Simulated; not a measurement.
# F6PdCu, PBE: a self-consistent calculation at fixed positions

Program: an electronic-structure code (development build), plane waves with its own PAW datasets. The cell is a known structure type with other elements put in, then strained and with its atoms displaced. It was generated, and needn't be a real material.

## Input

Lengths are in Å, energies in eV and positions fractional. Keys for the starting density, mixing and convergence are left out.

```yaml
crystal:
  lattice:
    - [5.223091, 0.121531, -0.085076]
    - [-2.506296, 4.256284, 0.024313]
    - [-0.149448, -2.897641, 4.86992]
  atoms:
    - { symbol: F, position: [0.206589, 0.880137, 0.749886] }
    - { symbol: F, position: [0.878231, 0.125077, 0.779287] }
    - { symbol: F, position: [0.639872, 0.51515, 0.732198] }
    - { symbol: F, position: [0.771625, 0.148906, 0.276639] }
    - { symbol: F, position: [0.130382, 0.89541, 0.249621] }
    - { symbol: F, position: [0.335464, 0.453627, 0.248839] }
    - { symbol: Pd, position: [0.990461, 0.989869, 0.021529] }
    - { symbol: Cu, position: [0.491873, 0.014473, 0.493081] }
kpoints:
  mp_grid: { grid: [4, 5, 4], shift: [0.0, 0.5, 0.5] }
magnetization:
  spin_polarized: false
scf:
  occupations: { method: fermi_dirac }
  lower_state_search: "off"
hamiltonian:
  pseudopotentials: { kind: paw }
  xc: pbe
basis:
  ecutwfc: 420
```

## Result

- Free energy: -18441.4412 eV per cell, -2305.1801 eV per atom (its zero depends on the PAW datasets)
- Energy extrapolated to zero smearing: -18441.3297 eV per cell
- Valence electrons: 79
- k-points at the start of the run: 40
- Spin: not polarised

Electrons near each atom are the smooth valence density's integral over a sphere (radii in Å: F 0.96, Pd 1.40, Cu 1.40). The spheres may overlap, only waves up to 11 Å⁻¹ are summed, and the values aren't ionic charges.

| Atom | Electrons |
|---|---|
| F 1 | 6.62 |
| F 2 | 6.66 |
| F 3 | 6.69 |
| F 4 | 6.64 |
| F 5 | 6.79 |
| F 6 | 6.71 |
| Pd 7 | 18.18 |
| Cu 8 | 18.43 |

Long-wave Fourier components of the smooth valence density, as its integral over the cell times exp(-iG·r), in electrons:

| h k l | d, Å | Re | Im |
|---|---|---|---|
| 0 0 1 | 4.856 | -2.71 | -2.67 |
| 1 0 0 | 4.313 | 1.86 | -0.59 |
| 1 -1 0 | 4.216 | 0.20 | -3.65 |
| 0 1 -1 | 4.144 | 1.81 | 4.67 |
| 1 0 -1 | 3.922 | 36.4 | 1.63 |
| 1 -1 1 | 3.711 | 34.1 | 2.80 |
| 0 1 0 | 3.700 | 33.4 | -3.06 |
| 1 -1 -1 | 2.831 | 19.7 | 2.85 |
| 1 0 1 | 2.802 | 19.7 | 0.01 |
| 0 1 -2 | 2.792 | 16.7 | -0.84 |
| 2 -1 0 | 2.608 | 9.25 | 1.11 |
| 1 1 -1 | 2.570 | 9.77 | 0.02 |
| 1 0 -2 | 2.492 | -4.96 | 2.54 |
| 1 -2 1 | 2.469 | 10.7 | 2.15 |

This state isn't known to be the ground state.
